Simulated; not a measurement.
# S6O2N4, PBEsol: a self-consistent calculation at fixed positions

Program: an electronic-structure code (development build), plane waves with its own PAW datasets. The cell is a known structure type with other elements put in, at an estimated volume, with no exact symmetry. It was generated, and needn't be a real material.

## Input

Lengths are in Å, energies in eV and positions fractional. Keys for the starting density, mixing and convergence are left out.

```yaml
crystal:
  lattice:
    - [3.73365057, 4.58378305, 0.00475316]
    - [3.75312878, -4.59985817, 0.16997152]
    - [2.88353533, 0.10699777, -6.5290973]
  atoms:
    - { symbol: S, position: [0.442632, 0.267071, 0.796328] }
    - { symbol: S, position: [0.277507, 0.434057, 0.279901] }
    - { symbol: O, position: [0.212023, 0.171215, 0.986973] }
    - { symbol: O, position: [0.18649, 0.228689, 0.489405] }
    - { symbol: S, position: [0.448369, 0.970472, 0.667032] }
    - { symbol: S, position: [0.967442, 0.439173, 0.176276] }
    - { symbol: "N", position: [0.600078, 0.840658, 0.812279] }
    - { symbol: "N", position: [0.857503, 0.626499, 0.293665] }
    - { symbol: S, position: [0.746887, 0.978513, 0.910144] }
    - { symbol: S, position: [0.984996, 0.745574, 0.401369] }
    - { symbol: "N", position: [0.683176, 0.24565, 0.875824] }
    - { symbol: "N", position: [0.248507, 0.669534, 0.360934] }
kpoints:
  mp_grid: { grid: [4, 3, 3], shift: [0.5, 0.0, 0.0] }
magnetization:
  spin_polarized: false
scf:
  occupations: { method: cold, width: 0.0401 }
  lower_state_search: "off"
hamiltonian:
  pseudopotentials: { kind: paw }
  xc: pbesol
basis:
  ecutwfc: 420
```

## Result

- Free energy: -7937.5237 eV per cell, -661.4603 eV per atom (its zero depends on the PAW datasets)
- Energy extrapolated to zero smearing: -7937.5237 eV per cell
- Valence electrons: 68
- k-points at the start of the run: 18
- Spin: not polarised

Electrons near each atom are the smooth valence density's integral over a sphere (radii in Å: S 1.32, O 0.95, N 1.02). The spheres may overlap, only waves up to 11 Å⁻¹ are summed, and the values aren't ionic charges.

| Atom | Electrons |
|---|---|
| S 1 | 6.60 |
| S 2 | 6.52 |
| O 3 | 5.75 |
| O 4 | 5.69 |
| S 5 | 5.59 |
| S 6 | 5.70 |
| N 7 | 5.29 |
| N 8 | 5.47 |
| S 9 | 6.49 |
| S 10 | 6.79 |
| N 11 | 5.05 |
| N 12 | 5.11 |

Long-wave Fourier components of the smooth valence density, as its integral over the cell times exp(-iG·r), in electrons:

| h k l | d, Å | Re | Im |
|---|---|---|---|
| 0 0 1 | 6.591 | 1.19 | -0.84 |
| 0 1 0 | 5.573 | 0.54 | -6.07 |
| 1 0 0 | 5.478 | 0.40 | -6.43 |
| 1 0 1 | 5.104 | -12.6 | -9.94 |
| 0 1 1 | 5.026 | 13.3 | 10.4 |
| 1 -1 0 | 4.590 | 0.02 | 0.38 |
| 1 -1 1 | 3.830 | -1.79 | 2.03 |
| 0 1 -1 | 3.757 | -2.25 | -23.9 |
| 1 -1 -1 | 3.706 | 1.79 | 2.39 |
| 1 1 1 | 3.701 | 1.87 | -0.74 |
| 1 0 -1 | 3.669 | 2.53 | 24.3 |
| 1 1 0 | 3.459 | -15.5 | 4.45 |
| 1 0 2 | 3.343 | 3.27 | -7.96 |
| 0 0 2 | 3.296 | -2.89 | 15.7 |

This state isn't known to be the ground state.
